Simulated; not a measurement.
# Mg2S8Al4, a composed functional: a self-consistent calculation at fixed positions

Program: an electronic-structure code (development build), plane waves with its own PAW datasets. The cell is a crystal's, with a point defect. It was generated, and needn't be a real material.

## Input

Lengths are in Å, energies in eV and positions fractional. Keys for the starting density, mixing and convergence are left out.

```yaml
crystal:
  lattice:
    - [-0.055341, 5.251998, 5.099409]
    - [5.108436, -0.035932, 5.080001]
    - [5.119156, 5.243309, -0.046652]
  atoms:
    - { symbol: Mg, position: [0.998599, 0.998151, 0.007355] }
    - { symbol: Mg, position: [0.254266, 0.258808, 0.244037] }
    - { symbol: S, position: [0.623777, 0.623977, 0.626012] }
    - { symbol: Al, position: [0.11367, 0.62898, 0.628706] }
    - { symbol: Al, position: [0.624285, 0.635739, 0.126016] }
    - { symbol: Al, position: [0.622673, 0.123872, 0.631343] }
    - { symbol: S, position: [0.386847, 0.38045, 0.381617] }
    - { symbol: S, position: [0.395111, 0.868424, 0.874573] }
    - { symbol: S, position: [0.387543, 0.378793, 0.850637] }
    - { symbol: S, position: [0.870077, 0.399429, 0.866561] }
    - { symbol: S, position: [0.839508, 0.380282, 0.385415] }
    - { symbol: S, position: [0.861056, 0.86449, 0.865164] }
    - { symbol: Al, position: [0.39557, 0.852837, 0.379107] }
    - { symbol: S, position: [0.879421, 0.865294, 0.396509] }
kpoints:
  mp_grid: { grid: [3, 3, 3], shift: [0.0, 0.5, 0.0] }
magnetization:
  spin_polarized: false
scf:
  occupations: { method: gaussian, width: 0.0262 }
  lower_state_search: "off"
hamiltonian:
  pseudopotentials: { kind: paw }
  xc:
    exchange: { pbe: { weight: 1.0, kappa: 0.773, mu: 0.1527 } }
    correlation: lda
basis:
  ecutwfc: 420
```

## Result

- Free energy: -13263.6297 eV per cell, -947.4021 eV per atom (its zero depends on the PAW datasets)
- Energy extrapolated to zero smearing: -13263.6295 eV per cell
- Valence electrons: 80
- k-points at the start of the run: 14
- Spin: not polarised

Electrons near each atom are the smooth valence density's integral over a sphere (radii in Å: Mg 1.40, S 1.32, Al 1.40). The spheres may overlap, only waves up to 11 Å⁻¹ are summed, and the values aren't ionic charges.

| Atom | Electrons |
|---|---|
| Mg 1 | 9.21 |
| Mg 2 | 9.27 |
| S 3 | 5.16 |
| Al 4 | 2.13 |
| Al 5 | 2.19 |
| Al 6 | 2.08 |
| S 7 | 5.43 |
| S 8 | 5.39 |
| S 9 | 5.38 |
| S 10 | 5.44 |
| S 11 | 5.37 |
| S 12 | 5.48 |
| Al 13 | 2.18 |
| S 14 | 5.40 |

Long-wave Fourier components of the smooth valence density, as its integral over the cell times exp(-iG·r), in electrons:

| h k l | d, Å | Re | Im |
|---|---|---|---|
| 1 0 0 | 6.005 | 3.71 | 0.28 |
| 0 0 1 | 5.992 | 4.79 | -0.55 |
| 0 1 0 | 5.973 | 0.01 | -4.32 |
| 1 1 1 | 5.919 | 7.79 | 3.13 |
| 1 0 1 | 5.265 | -0.66 | -5.77 |
| 0 1 1 | 5.141 | 0.11 | -0.15 |
| 1 1 0 | 5.113 | -0.08 | 0.82 |
| 1 -1 0 | 3.694 | 20.6 | -1.06 |
| 0 1 -1 | 3.678 | 20.4 | 0.53 |
| 1 1 2 | 3.663 | 10.7 | -0.93 |
| 2 1 1 | 3.658 | 10.9 | -2.49 |
| 1 0 -1 | 3.649 | 15.5 | -0.43 |
| 1 2 1 | 3.602 | 15.4 | -0.69 |
| 1 -1 1 | 3.168 | 4.37 | -7.33 |

This state isn't known to be the ground state.
